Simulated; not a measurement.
# F6CoNb, RPBE with spin-orbit coupling: a self-consistent calculation at fixed positions

Program: an electronic-structure code (development build), plane waves with its own PAW datasets. The cell is a known structure type with other elements put in, then strained and with its atoms displaced. It was generated, and needn't be a real material.

## Input

Lengths are in Å, energies in eV and positions fractional. Keys for the starting density, mixing and convergence are left out.

```yaml
crystal:
  lattice:
    - [5.356774, 0.148182, 0.02879]
    - [-2.550057, 4.698746, -0.01691]
    - [-2.610694, 1.514341, 4.521009]
  atoms:
    - { symbol: F, position: [0.330635, 0.260181, 0.260432] }
    - { symbol: F, position: [0.731089, 0.823648, 0.255773] }
    - { symbol: F, position: [0.172075, 0.655156, 0.270781] }
    - { symbol: F, position: [0.660422, 0.749339, 0.751006] }
    - { symbol: F, position: [0.261147, 0.165941, 0.740527] }
    - { symbol: F, position: [0.835831, 0.361651, 0.725426] }
    - { symbol: Co, position: [0.004106, 0.994243, 0.994983], spin: 3, spin_axis: [0.9996, 0.02765, 0.00537] }
    - { symbol: Nb, position: [0.494507, 0.509583, 0.486202], spin: 1, spin_axis: [0.9996, 0.02765, 0.00537] }
kpoints:
  mp_grid: { grid: [4, 4, 4], shift: [0.0, 0.5, 0.0] }
magnetization:
  noncollinear: true
  spin_orbit: true
scf:
  occupations: { method: fermi_dirac }
hamiltonian:
  pseudopotentials: { kind: paw_fr }
  xc: rpbe
basis:
  ecutwfc: 420
```

## Result

- Free energy: -14557.7863 eV per cell, -1819.7233 eV per atom (its zero depends on the PAW datasets)
- Energy extrapolated to zero smearing: -14557.7337 eV per cell
- Valence electrons: 72
- k-points at the start of the run: 64
- Spin: spinor wavefunctions
- Total spin moment of the cell: about (1.4, 1.4, -0.1) μB

Electrons near each atom are the smooth valence density's integral over a sphere (radii in Å: F 0.96, Co 1.39, Nb 1.40). The spheres may overlap, only waves up to 11 Å⁻¹ are summed, and the values aren't ionic charges. The spin moments are the program's own, under a smooth weight round each atom that overlaps its neighbours', so an atom can show some of a neighbour's spin and they needn't add up to the total.

| Atom | Electrons | Spin moment (x, y, z), μB |
|---|---|---|
| F 1 | 6.78 | 0.02, 0.02, 0.00 |
| F 2 | 6.77 | 0.02, 0.02, 0.00 |
| F 3 | 6.81 | 0.05, 0.04, 0.00 |
| F 4 | 6.75 | 0.05, 0.05, 0.00 |
| F 5 | 6.75 | 0.05, 0.05, 0.00 |
| F 6 | 6.76 | 0.03, 0.03, 0.00 |
| Co 7 | 16.44 | 1.56, 1.57, -0.12 |
| Nb 8 | 12.28 | -0.21, -0.22, 0.02 |

Long-wave Fourier components of the smooth valence density, as its integral over the cell times exp(-iG·r), in electrons:

| h k l | d, Å | Re | Im |
|---|---|---|---|
| 0 0 1 | 4.536 | 2.62 | -0.24 |
| 1 0 0 | 4.521 | 3.96 | -1.02 |
| 0 1 0 | 4.502 | 3.37 | 1.66 |
| 1 -1 -1 | 4.312 | 3.68 | -0.72 |
| 0 1 1 | 3.902 | 31.0 | 1.99 |
| 1 0 -1 | 3.894 | 30.2 | -1.06 |
| 1 -1 0 | 3.806 | 30.5 | 0.10 |
| 1 1 0 | 2.800 | 3.86 | -0.92 |
| 1 0 1 | 2.783 | 9.96 | 1.39 |
| 0 1 -1 | 2.771 | 11.8 | -0.51 |
| 1 -1 -2 | 2.714 | 10.7 | -2.90 |
| 2 -1 -1 | 2.675 | 6.53 | -0.43 |
| 1 -2 -1 | 2.669 | 4.49 | -3.11 |
| 1 1 1 | 2.388 | 23.4 | -0.32 |

This state isn't known to be the ground state.
